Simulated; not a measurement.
# NiTiO2, B3LYP: a self-consistent calculation at fixed positions

Program: an electronic-structure code (development build), plane waves with its own PAW datasets. The cell is a known structure type with other elements put in, at an estimated volume. It was generated, and needn't be a real material.

## Input

Lengths are in Å, energies in eV and positions fractional. Keys for the starting density, mixing and convergence are left out.

```yaml
crystal:
  lattice:
    - [1.41169295, 2.44512069, 0.0]
    - [-1.41169295, 2.44512069, 0.0]
    - [0.0, -1.63008046, 5.91471946]
  atoms:
    - { symbol: Ni, position: [0.0, 0.0, 0.0], spin: 2.0 }
    - { symbol: Ti, position: [0.5, 0.5, 0.5], spin: 1.0 }
    - { symbol: O, position: [0.11215, 0.11215, 0.33645] }
    - { symbol: O, position: [0.88785, 0.88785, 0.66355] }
kpoints:
  mp_grid: { grid: [7, 7, 3], shift: [0, 0, 0] }
magnetization:
  spin_polarized: true
scf:
  occupations: { method: fermi_dirac }
hamiltonian:
  pseudopotentials: { kind: paw }
  xc: b3lyp
basis:
  ecutwfc: 420
```

## Result

- Free energy: -9492.3481 eV per cell, -2373.0870 eV per atom (its zero depends on the PAW datasets)
- Energy extrapolated to zero smearing: -9492.3438 eV per cell
- Valence electrons: 42
- k-points at the start of the run: 44
- Spin: collinear
- Total spin moment of the cell: about 0.0 μB

Electrons near each atom are the smooth valence density's integral over a sphere (radii in Å: Ni 1.38, Ti 1.40, O 0.95). The spheres may overlap, only waves up to 11 Å⁻¹ are summed, and the values aren't ionic charges. The spin moments are the program's own, from other spheres that don't overlap.

| Atom | Electrons | Spin moment, μB |
|---|---|---|
| Ni 1 | 17.51 | 0.71 |
| Ti 2 | 12.84 | -0.35 |
| O 3 | 5.94 | -0.01 |
| O 4 | 5.94 | -0.01 |

Long-wave Fourier components of the smooth valence density, as its integral over the cell times exp(-iG·r), in electrons:

| h k l | d, Å | Re | Im |
|---|---|---|---|
| 0 0 1 | 5.915 | 0.65 | 0.00 |
| 0 0 2 | 2.957 | 16.7 | 0.00 |
| 0 1 0 | 2.422 | 11.9 | 0.00 |
| 1 0 0 | 2.422 | 11.9 | 0.00 |
| 1 1 -1 | 2.422 | 11.9 | 0.00 |
| 1 1 0 | 2.357 | 18.9 | 0.00 |
| 0 1 -1 | 2.357 | 18.9 | 0.00 |
| 1 0 -1 | 2.357 | 18.9 | 0.00 |
| 0 1 1 | 2.141 | 9.98 | 0.00 |
| 1 0 1 | 2.141 | 9.98 | 0.00 |
| 1 1 -2 | 2.141 | 9.98 | 0.00 |
| 0 1 -2 | 2.014 | -0.03 | 0.00 |
| 1 0 -2 | 2.014 | -0.03 | 0.00 |
| 0 0 3 | 1.972 | 12.0 | 0.00 |

This state isn't known to be the ground state. A hybrid can settle in a wrong state on a partly filled d or f shell, so these values are doubtful.
